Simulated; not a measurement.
# Zn5Se5, a composed functional: a self-consistent calculation at fixed positions

Program: an electronic-structure code (development build), plane waves with its own PAW datasets. The cell is a slab in vacuum. It was generated, and needn't be a real material.

## Input

Lengths are in Å, energies in eV and positions fractional. Keys for the starting density, mixing and convergence are left out.

```yaml
crystal:
  lattice:
    - [4.006035, 0.0, 0.0]
    - [2.013423, -3.464829, 0.0]
    - [0.0, 0.0, 30.89398037]
  atoms:
    - { symbol: Zn, position: [0.139916, 0.116244, 0.27513451] }
    - { symbol: Zn, position: [0.475138, 0.460085, 0.3822802] }
    - { symbol: Zn, position: [0.81146, 0.799516, 0.48722006] }
    - { symbol: Zn, position: [0.150809, 0.144166, 0.59390151] }
    - { symbol: Zn, position: [0.514471, 0.455609, 0.69843023] }
    - { symbol: Se, position: [0.44802, 0.468468, 0.30017979] }
    - { symbol: Se, position: [0.801867, 0.789991, 0.40619006] }
    - { symbol: Se, position: [0.166848, 0.116966, 0.51133045] }
    - { symbol: Se, position: [0.478706, 0.498694, 0.61820053] }
    - { symbol: Se, position: [0.85275, 0.805865, 0.7248655] }
kpoints:
  mp_grid: { grid: [5, 5, 1], shift: [0.0, 0.0, 0.0] }
magnetization:
  spin_polarized: false
scf:
  occupations: { method: fermi_dirac, width: 0.0235 }
  lower_state_search: "off"
hamiltonian:
  pseudopotentials: { kind: paw }
  xc:
    exchange: { pbe: { weight: 1.0, kappa: 0.509, mu: 0.1427 } }
    correlation: pbe
efield:
  axis: 3
  dipole_correction: true
  amplitude: 0.02
basis:
  ecutwfc: 420
```

## Result

- Free energy: -43540.4864 eV per cell, -4354.0486 eV per atom (its zero depends on the PAW datasets)
- Energy extrapolated to zero smearing: -43540.4789 eV per cell
- Valence electrons: 140
- k-points at the start of the run: 13
- Spin: not polarised

Electrons near each atom are the smooth valence density's integral over a sphere (radii in Å: Zn 1.40, Se 1.40). The spheres may overlap, only waves up to 11 Å⁻¹ are summed, and the values aren't ionic charges.

| Atom | Electrons |
|---|---|
| Zn 1 | 11.19 |
| Zn 2 | 11.32 |
| Zn 3 | 11.33 |
| Zn 4 | 11.31 |
| Zn 5 | 11.31 |
| Se 6 | 15.10 |
| Se 7 | 15.11 |
| Se 8 | 15.12 |
| Se 9 | 15.13 |
| Se 10 | 14.98 |

Long-wave Fourier components of the smooth valence density, as its integral over the cell times exp(-iG·r), in electrons:

| h k l | d, Å | Re | Im |
|---|---|---|---|
| 0 0 1 | 30.894 | -84.6 | 0.83 |
| 0 0 2 | 15.447 | -8.13 | 0.30 |
| 0 0 3 | 10.298 | 29.7 | -1.24 |
| 0 0 4 | 7.723 | 9.37 | 0.23 |
| 0 0 5 | 6.179 | -20.5 | 0.07 |
| 0 0 6 | 5.149 | -12.8 | 1.88 |
| 0 0 7 | 4.413 | 21.0 | -1.94 |
| 0 0 8 | 3.862 | 27.1 | -2.81 |
| 1 1 0 | 3.473 | 10.5 | 5.90 |
| 0 1 0 | 3.465 | -10.0 | 3.05 |
| 1 0 0 | 3.464 | -9.60 | -1.40 |
| 1 1 1 | 3.451 | -3.61 | 0.69 |
| 1 1 -1 | 3.451 | 3.72 | 1.73 |
| 0 1 1 | 3.443 | -5.38 | -1.85 |

This state isn't known to be the ground state.
